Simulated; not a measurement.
# I6Cs2Te, r2SCAN: a self-consistent calculation at fixed positions

Program: an electronic-structure code (development build), plane waves with its own PAW datasets. The cell is a slab in vacuum. It was generated, and needn't be a real material.

## Input

Lengths are in Å, energies in eV and positions fractional. Keys for the starting density, mixing and convergence are left out.

```yaml
crystal:
  lattice:
    - [12.219021, 0.0, 0.0]
    - [-0.287019, -8.372548, 0.0]
    - [0.0, 0.0, 14.633901]
  atoms:
    - { symbol: I, position: [0.142919, 0.386171, 0.2117] }
    - { symbol: I, position: [0.628887, 0.877639, 0.217386] }
    - { symbol: I, position: [0.625124, 0.387773, 0.213654] }
    - { symbol: I, position: [0.135778, 0.887508, 0.210899] }
    - { symbol: I, position: [0.383058, 0.129465, 0.068838] }
    - { symbol: I, position: [0.871809, 0.126564, 0.074269] }
    - { symbol: Cs, position: [0.380156, 0.639925, 0.068522] }
    - { symbol: Cs, position: [0.868368, 0.626523, 0.063042] }
    - { symbol: Te, position: [0.125913, 0.133712, 0.073796] }
kpoints:
  mp_grid: { grid: [2, 2, 1], shift: [0.0, 0.0, 0.0] }
magnetization:
  spin_polarized: false
scf:
  occupations: { method: fermi_dirac }
  lower_state_search: "off"
hamiltonian:
  pseudopotentials: { kind: paw }
  xc: r2scan
basis:
  ecutwfc: 500
```

## Result

- Free energy: -63539.3741 eV per cell, -7059.9305 eV per atom (its zero depends on the PAW datasets)
- Energy extrapolated to zero smearing: -63539.2661 eV per cell
- Valence electrons: 136
- k-points at the start of the run: 4
- Spin: not polarised

Electrons near each atom are the smooth valence density's integral over a sphere (radii in Å: I 1.40, Cs 1.40, Te 1.40). The spheres may overlap, only waves up to 11 Å⁻¹ are summed, and the values aren't ionic charges.

| Atom | Electrons |
|---|---|
| I 1 | 15.02 |
| I 2 | 14.98 |
| I 3 | 14.98 |
| I 4 | 15.01 |
| I 5 | 15.02 |
| I 6 | 15.01 |
| Cs 7 | 6.66 |
| Cs 8 | 6.66 |
| Te 9 | 13.80 |

Long-wave Fourier components of the smooth valence density, as its integral over the cell times exp(-iG·r), in electrons:

| h k l | d, Å | Re | Im |
|---|---|---|---|
| 0 0 1 | 14.634 | 74.0 | -93.1 |
| 1 0 0 | 12.212 | 7.31 | -11.0 |
| 1 0 1 | 9.376 | 2.97 | -11.6 |
| 1 0 -1 | 9.376 | 13.5 | -7.23 |
| 0 1 0 | 8.373 | 21.3 | -22.2 |
| 0 0 2 | 7.317 | -18.0 | -73.5 |
| 0 1 1 | 7.267 | 9.44 | -29.2 |
| 0 1 -1 | 7.267 | 28.3 | -10.9 |
| 1 -1 0 | 7.019 | 15.4 | 0.72 |
| 1 1 0 | 6.798 | -0.82 | -13.8 |
| 1 -1 1 | 6.328 | 13.1 | -7.99 |
| 1 -1 -1 | 6.328 | 10.8 | 7.71 |
| 1 0 2 | 6.277 | -1.62 | -12.0 |
| 1 0 -2 | 6.277 | 15.4 | 2.53 |

This state isn't known to be the ground state.
